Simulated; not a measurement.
# AgSbCl3, BLYP: a self-consistent calculation at fixed positions

Program: an electronic-structure code (development build), plane waves with its own PAW datasets. The cell is disordered. It was generated, and needn't be a real material.

## Input

Lengths are in Å, energies in eV and positions fractional. Keys for the starting density, mixing and convergence are left out.

```yaml
crystal:
  lattice:
    - [4.525193, -0.567577, 0.307236]
    - [-0.502024, 6.391243, 0.140707]
    - [-0.304188, 1.360362, 4.838447]
  atoms:
    - { symbol: Ag, position: [0.042932, 0.576291, 0.646736] }
    - { symbol: Sb, position: [0.889412, 0.894834, 0.017124] }
    - { symbol: Cl, position: [0.470489, 0.225265, 0.834477] }
    - { symbol: Cl, position: [0.29574, 0.346951, 0.280338] }
    - { symbol: Cl, position: [0.563624, 0.982199, 0.472737] }
kpoints:
  mp_grid: { grid: [4, 3, 4], shift: [0.0, 0.5, 0.0] }
magnetization:
  spin_polarized: false
scf:
  occupations: { method: fermi_dirac }
  lower_state_search: "off"
hamiltonian:
  pseudopotentials: { kind: paw }
  xc: blyp
basis:
  ecutwfc: 420
```

## Result

- Free energy: -17359.7576 eV per cell, -3471.9515 eV per atom (its zero depends on the PAW datasets)
- Energy extrapolated to zero smearing: -17359.6920 eV per cell
- Valence electrons: 55
- k-points at the start of the run: 26
- Spin: not polarised

Electrons near each atom are the smooth valence density's integral over a sphere (radii in Å: Ag 1.40, Sb 1.40, Cl 1.28). The spheres may overlap, only waves up to 11 Å⁻¹ are summed, and the values aren't ionic charges.

| Atom | Electrons |
|---|---|
| Ag 1 | 17.73 |
| Sb 2 | 12.65 |
| Cl 3 | 6.09 |
| Cl 4 | 6.09 |
| Cl 5 | 6.08 |

Long-wave Fourier components of the smooth valence density, as its integral over the cell times exp(-iG·r), in electrons:

| h k l | d, Å | Re | Im |
|---|---|---|---|
| 0 1 0 | 6.003 | -1.73 | 5.45 |
| 0 0 1 | 4.809 | -1.72 | 9.77 |
| 1 0 0 | 4.476 | 12.4 | -0.81 |
| 0 1 1 | 4.449 | 8.30 | -8.99 |
| 1 -1 0 | 3.992 | -3.39 | -3.59 |
| 1 -1 -1 | 3.361 | 12.8 | 12.4 |
| 1 0 1 | 3.330 | 1.85 | 14.9 |
| 0 1 -1 | 3.306 | 15.6 | 8.25 |
| 1 1 0 | 3.287 | -15.3 | 26.2 |
| 1 0 -1 | 3.225 | 0.45 | -0.92 |
| 0 2 0 | 3.001 | 8.28 | 1.11 |
| 1 1 1 | 2.983 | 4.59 | -2.35 |
| 0 2 1 | 2.971 | 6.46 | 15.8 |
| 1 -1 1 | 2.846 | 23.9 | -14.4 |

This state isn't known to be the ground state.
